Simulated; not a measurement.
# SeTh, r2SCAN0: a self-consistent calculation at fixed positions

Program: an electronic-structure code (development build), plane waves with its own PAW datasets. The cell is a crystal's, with a point defect. It was generated, and needn't be a real material.

## Input

Lengths are in Å, energies in eV and positions fractional. Keys for the starting density, mixing and convergence are left out.

```yaml
crystal:
  lattice:
    - [-0.013016, 2.880621, 2.936841]
    - [2.977472, -0.01597, 2.939795]
    - [2.985038, 2.891141, -0.023536]
  atoms:
    - { symbol: Se, position: [0.005094, 0.989627, 0.996315] }
    - { symbol: Th, position: [0.476142, 0.497045, 0.51674] }
kpoints:
  mp_grid: { grid: [3, 3, 3], shift: [0, 0, 0] }
magnetization:
  spin_polarized: false
scf:
  occupations: { method: fermi_dirac }
hamiltonian:
  pseudopotentials: { kind: paw }
  xc: r2scan0
basis:
  ecutwfc: 500
```

## Result

The hybrid ran on the mesh above. Its free energy and density were then corrected to a 5×5×5 mesh, by adding the change that an r2SCAN run showed between the two meshes.

- Free energy: -18721.9876 eV per cell, -9360.9938 eV per atom (its zero depends on the PAW datasets)
- Valence electrons: 28
- k-points at the start of the run: 14
- Spin: not polarised

Electrons near each atom are the smooth valence density's integral over a sphere (radii in Å: Se 1.40, Th 1.40). The spheres may overlap, only waves up to 11 Å⁻¹ are summed, and the values aren't ionic charges.

| Atom | Electrons |
|---|---|
| Se 1 | 15.41 |
| Th 2 | 8.53 |

Long-wave Fourier components of the smooth valence density, as the integral over the cell of the density times exp(-iG·r), in electrons:

| h k l | d, Å | Re | Im |
|---|---|---|---|
| 0 0 1 | 3.414 | 7.04 | 0.80 |
| 0 1 0 | 3.403 | 7.00 | 0.69 |
| 1 0 0 | 3.398 | 7.06 | -1.10 |
| 1 1 1 | 3.378 | 7.05 | 0.36 |
| 0 1 1 | 2.988 | 14.5 | 0.63 |
| 1 1 0 | 2.950 | 14.3 | 0.97 |
| 1 0 1 | 2.894 | 14.0 | 0.06 |
| 1 0 -1 | 2.107 | 9.50 | -0.13 |
| 1 2 1 | 2.092 | 9.36 | 1.09 |
| 1 -1 0 | 2.081 | 9.31 | -0.63 |
| 1 1 2 | 2.077 | 9.28 | 0.59 |
| 0 1 -1 | 2.075 | 9.27 | 0.49 |
| 2 1 1 | 2.057 | 9.17 | 0.44 |
| 0 1 2 | 1.798 | 6.38 | 0.86 |

This state isn't known to be the ground state.
